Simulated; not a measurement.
# S4Sr2, PBE: a self-consistent calculation at fixed positions

Program: an electronic-structure code (development build), plane waves with its own PAW datasets. The cell is strained, with displaced atoms. It was generated, and needn't be a real material.

## Input

Lengths are in Å, energies in eV and positions fractional. Keys for the starting density, mixing and convergence are left out.

```yaml
crystal:
  lattice:
    - [-2.971793, 3.005227, 3.672638]
    - [3.071492, -3.177909, 3.890621]
    - [2.924965, 3.131082, -3.810833]
  atoms:
    - { symbol: S, position: [0.63022, 0.134708, 0.762026] }
    - { symbol: S, position: [0.128069, 0.350765, 0.494791] }
    - { symbol: S, position: [0.371834, 0.851869, 0.24989] }
    - { symbol: S, position: [0.897367, 0.610227, 0.503032] }
    - { symbol: Sr, position: [0.224119, 0.210085, 0.967431] }
    - { symbol: Sr, position: [0.745543, 0.737706, 0.97796] }
kpoints:
  mp_grid: { grid: [4, 4, 4], shift: [0.0, 0.5, 0.5] }
magnetization:
  spin_polarized: false
scf:
  occupations: { method: gaussian, width: 0.0448 }
  lower_state_search: "off"
hamiltonian:
  pseudopotentials: { kind: paw }
  xc: pbe
basis:
  ecutwfc: 420
```

## Result

- Free energy: -10704.8070 eV per cell, -1784.1345 eV per atom (its zero depends on the PAW datasets)
- Energy extrapolated to zero smearing: -10704.8070 eV per cell
- Valence electrons: 44
- k-points at the start of the run: 32
- Spin: not polarised

Electrons near each atom are the smooth valence density's integral over a sphere (radii in Å: S 1.32, Sr 1.40). The spheres may overlap, only waves up to 11 Å⁻¹ are summed, and the values aren't ionic charges.

| Atom | Electrons |
|---|---|
| S 1 | 5.37 |
| S 2 | 5.41 |
| S 3 | 5.34 |
| S 4 | 5.40 |
| Sr 5 | 8.07 |
| Sr 6 | 8.07 |

Long-wave Fourier components of the smooth valence density, as the integral over the cell of the density times exp(-iG·r), in electrons:

| h k l | d, Å | Re | Im |
|---|---|---|---|
| 0 1 -1 | 4.869 | 0.31 | 0.19 |
| 0 1 0 | 4.756 | 0.74 | -0.30 |
| 1 0 0 | 4.659 | 1.41 | -0.40 |
| 1 0 -1 | 4.638 | 0.22 | 0.69 |
| 1 -1 0 | 4.318 | 4.71 | -0.48 |
| 0 0 1 | 4.255 | 5.07 | 2.12 |
| 1 1 -1 | 3.778 | 2.62 | -0.25 |
| 1 -1 1 | 3.066 | 9.91 | 0.93 |
| 1 -1 -1 | 2.997 | 8.27 | -2.19 |
| 0 2 -1 | 2.917 | -13.3 | -1.91 |
| 1 1 -2 | 2.843 | -13.4 | 0.55 |
| 1 1 0 | 2.807 | -11.9 | -2.31 |
| 2 0 -1 | 2.775 | -13.0 | -0.19 |
| 1 -2 1 | 2.625 | 6.58 | -1.41 |

This state isn't known to be the ground state.
